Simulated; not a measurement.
# Yb2Zn2Sn2, r2SCAN0: a self-consistent calculation at fixed positions

Program: an electronic-structure code (development build), plane waves with its own PAW datasets. The cell is strained, with displaced atoms. It was generated, and needn't be a real material.

## Input

Lengths are in Å, energies in eV and positions fractional. Keys for the starting density, mixing and convergence are left out.

```yaml
crystal:
  lattice:
    - [2.268709, 3.951095, 0.034351]
    - [-2.330193, 3.986592, 0.093657]
    - [-0.095369, 0.118847, 7.504224]
  atoms:
    - { symbol: Yb, position: [0.992163, 0.063447, 0.200315] }
    - { symbol: Yb, position: [0.960549, 0.996986, 0.786174] }
    - { symbol: Zn, position: [0.335173, 0.335586, 0.051236] }
    - { symbol: Zn, position: [0.589933, 0.701564, 0.578898] }
    - { symbol: Sn, position: [0.232333, 0.412273, 0.48765] }
    - { symbol: Sn, position: [0.619997, 0.697176, 0.979751] }
kpoints:
  mp_grid: { grid: [3, 3, 1], shift: [0, 0, 0] }
magnetization:
  spin_polarized: false
scf:
  occupations: { method: fermi_dirac, width: 0.0555 }
hamiltonian:
  pseudopotentials: { kind: paw }
  xc: r2scan0
basis:
  ecutwfc: 500
```

## Result

The hybrid ran on the mesh above. Its free energy and density were then corrected to a 5×5×3 mesh, by adding the change that an r2SCAN run showed between the two meshes.

- Free energy: -46328.4223 eV per cell, -7721.4037 eV per atom (its zero depends on the PAW datasets)
- Valence electrons: 100
- k-points at the start of the run: 5
- Spin: not polarised

Electrons near each atom are the smooth valence density's integral over a sphere (radii in Å: Yb 1.40, Zn 1.40, Sn 1.40). The spheres may overlap, only waves up to 11 Å⁻¹ are summed, and the values aren't ionic charges.

| Atom | Electrons |
|---|---|
| Yb 1 | 22.21 |
| Yb 2 | 22.22 |
| Zn 3 | 11.42 |
| Zn 4 | 11.27 |
| Sn 5 | 12.33 |
| Sn 6 | 12.57 |

Long-wave Fourier components of the smooth valence density, as its integral over the cell times exp(-iG·r), in electrons:

| h k l | d, Å | Re | Im |
|---|---|---|---|
| 0 0 1 | 7.500 | 12.5 | 2.92 |
| 0 1 0 | 4.004 | 16.7 | -1.81 |
| 1 1 0 | 3.967 | 18.6 | -3.60 |
| 1 0 0 | 3.952 | 17.9 | -0.69 |
| 0 0 2 | 3.750 | 0.03 | -12.3 |
| 0 1 1 | 3.589 | -3.17 | -1.42 |
| 1 1 1 | 3.553 | 6.97 | -0.09 |
| 1 0 -1 | 3.505 | 13.9 | 8.25 |
| 1 0 1 | 3.488 | -5.72 | 1.72 |
| 0 1 -1 | 3.478 | 27.0 | -5.89 |
| 1 1 -1 | 3.462 | 10.9 | -2.10 |
| 0 1 2 | 2.790 | -42.2 | 7.75 |
| 1 1 2 | 2.769 | -43.8 | 1.75 |
| 1 0 -2 | 2.728 | -35.7 | -13.9 |

This state isn't known to be the ground state.
